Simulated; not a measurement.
# Pt4Se6, PBEsol: a self-consistent calculation at fixed positions

Program: an electronic-structure code (development build), plane waves with its own PAW datasets. The cell is a known structure type with other elements put in, at an estimated volume. It was generated, and needn't be a real material.

## Input

Lengths are in Å, energies in eV and positions fractional. Keys for the starting density, mixing and convergence are left out.

```yaml
crystal:
  lattice:
    - [3.365356, 4.651353, 0.0]
    - [3.365356, -4.651353, 0.0]
    - [0.0, 0.0, -6.834379]
  atoms:
    - { symbol: Pt, position: [0.0982, 0.9018, 0.0481] }
    - { symbol: Pt, position: [0.9018, 0.0982, 0.5481] }
    - { symbol: Se, position: [0.7883, 0.2117, 0.0] }
    - { symbol: Se, position: [0.2117, 0.7883, 0.5] }
    - { symbol: Se, position: [0.0736, 0.4014, 0.1727] }
    - { symbol: Se, position: [0.9264, 0.5986, 0.6727] }
    - { symbol: Se, position: [0.5986, 0.9264, 0.1727] }
    - { symbol: Se, position: [0.4014, 0.0736, 0.6727] }
    - { symbol: Pt, position: [0.5777, 0.4223, 0.3295] }
    - { symbol: Pt, position: [0.4223, 0.5777, 0.8295] }
kpoints:
  mp_grid: { grid: [4, 4, 3], shift: [0.0, 0.0, 0.5] }
magnetization:
  spin_polarized: false
scf:
  occupations: { method: fermi_dirac }
  lower_state_search: "off"
hamiltonian:
  pseudopotentials: { kind: paw }
  xc: pbesol
basis:
  ecutwfc: 420
```

## Result

- Free energy: -82067.1499 eV per cell, -8206.7150 eV per atom (its zero depends on the PAW datasets)
- Energy extrapolated to zero smearing: -82067.0212 eV per cell
- Valence electrons: 168
- k-points at the start of the run: 14
- Spin: not polarised

Electrons near each atom are the smooth valence density's integral over a sphere (radii in Å: Pt 1.40, Se 1.40). The spheres may overlap, only waves up to 11 Å⁻¹ are summed, and the values aren't ionic charges.

| Atom | Electrons |
|---|---|
| Pt 1 | 16.61 |
| Pt 2 | 16.61 |
| Se 3 | 15.76 |
| Se 4 | 15.76 |
| Se 5 | 15.21 |
| Se 6 | 15.21 |
| Se 7 | 15.21 |
| Se 8 | 15.21 |
| Pt 9 | 16.62 |
| Pt 10 | 16.62 |

Long-wave Fourier components of the smooth valence density, as its integral over the cell times exp(-iG·r), in electrons:

| h k l | d, Å | Re | Im |
|---|---|---|---|
| 0 1 0 | 5.453 | 6.79 | 0.00 |
| 1 0 0 | 5.453 | 6.79 | 0.00 |
| 1 -1 0 | 4.651 | -22.7 | 0.00 |
| 0 1 1 | 4.263 | -9.73 | -4.98 |
| 0 1 -1 | 4.263 | 9.73 | -4.98 |
| 1 0 1 | 4.263 | 9.73 | 4.98 |
| 1 0 -1 | 4.263 | -9.73 | 4.98 |
| 1 -1 1 | 3.845 | 12.0 | 18.5 |
| 1 -1 -1 | 3.845 | -12.0 | 18.5 |
| 0 0 2 | 3.417 | 3.78 | -31.8 |
| 1 1 0 | 3.365 | 25.2 | 0.00 |
| 0 1 2 | 2.896 | 28.0 | -26.7 |
| 0 1 -2 | 2.896 | 28.0 | 26.7 |
| 1 0 2 | 2.896 | 28.0 | -26.7 |

This state isn't known to be the ground state.
